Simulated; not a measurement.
# Cu2S8Na4, revPBE: a self-consistent calculation at fixed positions

Program: an electronic-structure code (development build), plane waves with its own PAW datasets. The cell is a known structure type with other elements put in, at an estimated volume. It was generated, and needn't be a real material.

## Input

Lengths are in Å, energies in eV and positions fractional. Keys for the starting density, mixing and convergence are left out.

```yaml
crystal:
  lattice:
    - [3.664779, 0.0, 0.0]
    - [0.0, 10.510859, 0.0]
    - [-0.273495, 0.0, 6.289352]
  atoms:
    - { symbol: Cu, position: [0.0, 0.0, 0.0] }
    - { symbol: Cu, position: [0.0, 0.5, 0.5] }
    - { symbol: S, position: [0.5671, 0.45, 0.268] }
    - { symbol: S, position: [0.4329, 0.95, 0.232] }
    - { symbol: S, position: [0.4329, 0.55, 0.732] }
    - { symbol: S, position: [0.5671, 0.05, 0.768] }
    - { symbol: Na, position: [0.5137, 0.1825, 0.423] }
    - { symbol: Na, position: [0.4863, 0.6825, 0.077] }
    - { symbol: Na, position: [0.4863, 0.8175, 0.577] }
    - { symbol: Na, position: [0.5137, 0.3175, 0.923] }
    - { symbol: S, position: [0.0073, 0.1881, 0.1283] }
    - { symbol: S, position: [0.9927, 0.6881, 0.3717] }
    - { symbol: S, position: [0.9927, 0.8119, 0.8717] }
    - { symbol: S, position: [0.0073, 0.3119, 0.6283] }
kpoints:
  mp_grid: { grid: [5, 2, 3], shift: [0.0, 0.0, 0.0] }
magnetization:
  spin_polarized: false
scf:
  occupations: { method: cold, width: 0.1405 }
  lower_state_search: "off"
hamiltonian:
  pseudopotentials: { kind: paw }
  xc: revpbe
basis:
  ecutwfc: 420
```

## Result

- Free energy: -26446.7156 eV per cell, -1889.0511 eV per atom (its zero depends on the PAW datasets)
- Energy extrapolated to zero smearing: -26446.7131 eV per cell
- Valence electrons: 122
- k-points at the start of the run: 16
- Spin: not polarised

Electrons near each atom are the smooth valence density's integral over a sphere (radii in Å: Cu 1.40, S 1.32, Na 1.40). The spheres may overlap, only waves up to 11 Å⁻¹ are summed, and the values aren't ionic charges.

| Atom | Electrons |
|---|---|
| Cu 1 | 19.31 |
| Cu 2 | 19.31 |
| S 3 | 5.22 |
| S 4 | 5.22 |
| S 5 | 5.22 |
| S 6 | 5.22 |
| Na 7 | 8.58 |
| Na 8 | 8.58 |
| Na 9 | 8.58 |
| Na 10 | 8.58 |
| S 11 | 5.31 |
| S 12 | 5.31 |
| S 13 | 5.31 |
| S 14 | 5.31 |

Long-wave Fourier components of the smooth valence density, as its integral over the cell times exp(-iG·r), in electrons:

| h k l | d, Å | Re | Im |
|---|---|---|---|
| 0 1 1 | 5.397 | 29.8 | 0.00 |
| 0 1 -1 | 5.397 | 29.8 | 0.00 |
| 0 2 0 | 5.255 | 14.9 | 0.00 |
| 0 2 1 | 4.033 | -9.29 | 0.00 |
| 0 2 -1 | 4.033 | 9.29 | 0.00 |
| 1 0 0 | 3.661 | 3.78 | 0.00 |
| 1 1 0 | 3.458 | 3.31 | 0.00 |
| 1 -1 0 | 3.458 | -3.31 | 0.00 |
| 0 0 2 | 3.145 | 33.5 | 0.00 |
| 1 1 -1 | 3.084 | 44.7 | 0.00 |
| 1 -1 -1 | 3.084 | 44.7 | 0.00 |
| 0 3 1 | 3.061 | 45.6 | 0.00 |
| 0 3 -1 | 3.061 | 45.6 | 0.00 |
| 0 1 2 | 3.013 | 11.0 | 0.00 |

This state isn't known to be the ground state.
